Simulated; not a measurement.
# HTl, a composed functional: a self-consistent calculation at fixed positions

Program: an electronic-structure code (development build), plane waves with its own PAW datasets. The cell is a known structure type with other elements put in, at an estimated volume. It was generated, and needn't be a real material.

## Input

Lengths are in Å, energies in eV and positions fractional. Keys for the starting density, mixing and convergence are left out.

```yaml
crystal:
  lattice:
    - [2.908389, 0.0, 0.0]
    - [0.0, 2.908389, 0.0]
    - [0.0, 0.0, 3.059411]
  atoms:
    - { symbol: H, position: [0.5, 0.5, 0.5] }
    - { symbol: Tl, position: [0.0, 0.0, 0.0] }
kpoints:
  mp_grid: { grid: [4, 4, 4], shift: [0, 0, 0] }
magnetization:
  spin_polarized: false
scf:
  occupations: { method: fermi_dirac }
hamiltonian:
  pseudopotentials: { kind: paw }
  xc:
    exchange: pbe
    correlation: pbe
    exx: { coeff: 0.435, omega: 0.264 }
basis:
  ecutwfc: 420
```

## Result

The hybrid ran on the mesh above. Its free energy and density were then corrected to a 6×6×6 mesh, by adding the change that a PBE run showed between the two meshes.

- Free energy: -11464.4024 eV per cell, -5732.2012 eV per atom (its zero depends on the PAW datasets)
- Valence electrons: 14
- k-points at the start of the run: 18
- Spin: not polarised

Electrons near each atom are the smooth valence density's integral over a sphere (radii in Å: H 0.66, Tl 1.40). The spheres may overlap, only waves up to 11 Å⁻¹ are summed, and the values aren't ionic charges.

| Atom | Electrons |
|---|---|
| H 1 | 0.59 |
| Tl 2 | 11.40 |

Long-wave Fourier components of the smooth valence density, as its integral over the cell times exp(-iG·r), in electrons:

| h k l | d, Å | Re | Im |
|---|---|---|---|
| 0 0 1 | 3.059 | 6.34 | 0.00 |
| 0 1 0 | 2.908 | 5.98 | 0.00 |
| 1 0 0 | 2.908 | 5.98 | 0.00 |
| 0 1 1 | 2.108 | 4.72 | 0.00 |
| 0 1 -1 | 2.108 | 4.72 | 0.00 |
| 1 0 1 | 2.108 | 4.72 | 0.00 |
| 1 0 -1 | 2.108 | 4.72 | 0.00 |
| 1 1 0 | 2.057 | 4.49 | 0.00 |
| 1 -1 0 | 2.057 | 4.49 | 0.00 |
| 1 1 1 | 1.707 | 2.42 | 0.00 |
| 1 1 -1 | 1.707 | 2.42 | 0.00 |
| 1 -1 1 | 1.707 | 2.42 | 0.00 |
| 1 -1 -1 | 1.707 | 2.42 | 0.00 |
| 0 0 2 | 1.530 | 2.27 | 0.00 |

This state isn't known to be the ground state.
